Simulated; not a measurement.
# O8Ag6P2, r2SCAN: a self-consistent calculation at fixed positions

Program: an electronic-structure code (development build), plane waves with its own PAW datasets. The cell is a known structure type with other elements put in, then strained and with its atoms displaced. It was generated, and needn't be a real material.

## Input

Lengths are in Å, energies in eV and positions fractional. Keys for the starting density, mixing and convergence are left out.

```yaml
crystal:
  lattice:
    - [6.094568, -0.131788, 0.012018]
    - [-0.131788, 5.994651, 0.093657]
    - [0.012018, 0.093657, 6.158759]
  atoms:
    - { symbol: O, position: [0.347216, 0.364793, 0.34247] }
    - { symbol: O, position: [0.85664, 0.145652, 0.153562] }
    - { symbol: O, position: [0.654427, 0.635312, 0.347967] }
    - { symbol: O, position: [0.155032, 0.851627, 0.138162] }
    - { symbol: O, position: [0.360826, 0.647965, 0.638093] }
    - { symbol: O, position: [0.853864, 0.849913, 0.859175] }
    - { symbol: O, position: [0.658958, 0.355921, 0.640055] }
    - { symbol: O, position: [0.150972, 0.152292, 0.850203] }
    - { symbol: Ag, position: [0.497844, 0.255015, 0.001775] }
    - { symbol: Ag, position: [0.75489, 0.990724, 0.50275] }
    - { symbol: Ag, position: [0.501394, 0.755194, 0.991177] }
    - { symbol: Ag, position: [0.244178, 0.995301, 0.501043] }
    - { symbol: Ag, position: [0.996127, 0.494152, 0.251731] }
    - { symbol: Ag, position: [0.013775, 0.495925, 0.744767] }
    - { symbol: P, position: [0.002177, 0.006251, 0.995943] }
    - { symbol: P, position: [0.490519, 0.508878, 0.499903] }
kpoints:
  mp_grid: { grid: [3, 3, 3], shift: [0.5, 0.5, 0.5] }
magnetization:
  spin_polarized: false
scf:
  occupations: { method: fermi_dirac, width: 0.0534 }
  lower_state_search: "off"
hamiltonian:
  pseudopotentials: { kind: paw }
  xc: r2scan
basis:
  ecutwfc: 500
```

## Result

- Free energy: -51688.6345 eV per cell, -3230.5397 eV per atom (its zero depends on the PAW datasets)
- Energy extrapolated to zero smearing: -51688.6345 eV per cell
- Valence electrons: 172
- k-points at the start of the run: 14
- Spin: not polarised

Electrons near each atom are the smooth valence density's integral over a sphere (radii in Å: O 0.95, Ag 1.40, P 1.39). The spheres may overlap, only waves up to 11 Å⁻¹ are summed, and the values aren't ionic charges.

| Atom | Electrons |
|---|---|
| O 1 | 5.86 |
| O 2 | 5.82 |
| O 3 | 5.90 |
| O 4 | 5.83 |
| O 5 | 5.98 |
| O 6 | 5.88 |
| O 7 | 5.77 |
| O 8 | 5.93 |
| Ag 9 | 17.85 |
| Ag 10 | 17.86 |
| Ag 11 | 17.87 |
| Ag 12 | 17.85 |
| Ag 13 | 17.90 |
| Ag 14 | 17.88 |
| P 15 | 9.39 |
| P 16 | 9.68 |

Long-wave Fourier components of the smooth valence density, as the integral over the cell of the density times exp(-iG·r), in electrons:

| h k l | d, Å | Re | Im |
|---|---|---|---|
| 0 0 1 | 6.157 | -0.61 | 0.49 |
| 1 0 0 | 6.090 | 1.38 | -1.23 |
| 0 1 0 | 5.988 | -0.97 | 0.58 |
| 1 -1 0 | 4.366 | -8.33 | 2.35 |
| 0 1 1 | 4.361 | -10.2 | -0.13 |
| 1 0 1 | 4.340 | -10.6 | -1.11 |
| 1 0 -1 | 4.319 | -13.4 | -0.17 |
| 0 1 -1 | 4.228 | -7.58 | -2.38 |
| 1 1 0 | 4.180 | -9.70 | -1.08 |
| 1 -1 -1 | 3.594 | 2.22 | -0.57 |
| 1 -1 1 | 3.530 | -2.03 | -0.69 |
| 1 1 1 | 3.499 | -1.46 | -0.11 |
| 1 1 -1 | 3.418 | -0.68 | 1.21 |
| 0 0 2 | 3.078 | 19.4 | -0.35 |

This state isn't known to be the ground state.
